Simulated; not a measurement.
# Os10, r2SCAN: a self-consistent calculation at fixed positions

Program: an electronic-structure code (development build), plane waves with its own PAW datasets. The system is an isolated atom, molecule or cluster in a periodic box.

## Input

Lengths are in Å, energies in eV and positions fractional. Keys for the starting density, mixing and convergence are left out.

```yaml
crystal:
  lattice:
    - [11.644241, 0.0, 0.0]
    - [0.0, 11.532035, 0.0]
    - [0.0, 0.0, 11.845043]
  atoms:
    - { symbol: Os, position: [0.475638647, 0.523045974, 0.488006834] }
    - { symbol: Os, position: [0.480023777, 0.572440988, 0.689375382] }
    - { symbol: Os, position: [0.391617873, 0.397038653, 0.322893758] }
    - { symbol: Os, position: [0.603607863, 0.474256811, 0.310624618] }
    - { symbol: Os, position: [0.550836104, 0.319055732, 0.464977699] }
    - { symbol: Os, position: [0.684018738, 0.594759851, 0.463135503] }
    - { symbol: Os, position: [0.434147725, 0.3667433, 0.634623508] }
    - { symbol: Os, position: [0.635309922, 0.44224168, 0.614637569] }
    - { symbol: Os, position: [0.532944848, 0.680944268, 0.32679723] }
    - { symbol: Os, position: [0.315981262, 0.603821899, 0.347286286] }
kpoints:
  mp_grid: { grid: [1, 1, 1], shift: [0.0, 0.0, 0.0] }
magnetization:
  spin_polarized: false
scf:
  occupations: { method: fermi_dirac }
  lower_state_search: "off"
hamiltonian:
  pseudopotentials: { kind: paw }
  xc: r2scan
basis:
  ecutwfc: 500
```

## Result

- Free energy: -113936.6381 eV per cell, -11393.6638 eV per atom (its zero depends on the PAW datasets)
- Energy extrapolated to zero smearing: -113936.2908 eV per cell
- Valence electrons: 160
- k-points at the start of the run: 1
- Spin: not polarised

Electrons near each atom are the smooth valence density's integral over a sphere (radii in Å: Os 1.40). The spheres may overlap, only waves up to 11 Å⁻¹ are summed, and the values aren't ionic charges.

| Atom | Electrons |
|---|---|
| Os 1 | 15.17 |
| Os 2 | 14.78 |
| Os 3 | 14.63 |
| Os 4 | 14.80 |
| Os 5 | 14.90 |
| Os 6 | 14.76 |
| Os 7 | 14.83 |
| Os 8 | 14.93 |
| Os 9 | 14.62 |
| Os 10 | 14.54 |

Long-wave Fourier components of the smooth valence density, as its integral over the cell times exp(-iG·r), in electrons:

| h k l | d, Å | Re | Im |
|---|---|---|---|
| 0 0 1 | 11.845 | -101 | -26.4 |
| 1 0 0 | 11.644 | -121 | 8.79 |
| 0 1 0 | 11.532 | -119 | -1.77 |
| 1 0 1 | 8.304 | 69.6 | 2.39 |
| 1 0 -1 | 8.304 | 80.8 | -26.3 |
| 0 1 1 | 8.263 | 88.2 | 20.8 |
| 0 1 -1 | 8.263 | 60.6 | -10.5 |
| 1 1 0 | 8.194 | 86.5 | -1.16 |
| 1 -1 0 | 8.194 | 89.3 | -13.9 |
| 1 1 1 | 6.739 | -56.2 | -6.10 |
| 1 1 -1 | 6.739 | -50.1 | 6.37 |
| 1 -1 1 | 6.739 | -41.6 | 11.2 |
| 1 -1 -1 | 6.739 | -69.1 | 24.9 |
| 0 0 2 | 5.923 | -1.91 | 21.6 |

This state isn't known to be the ground state.
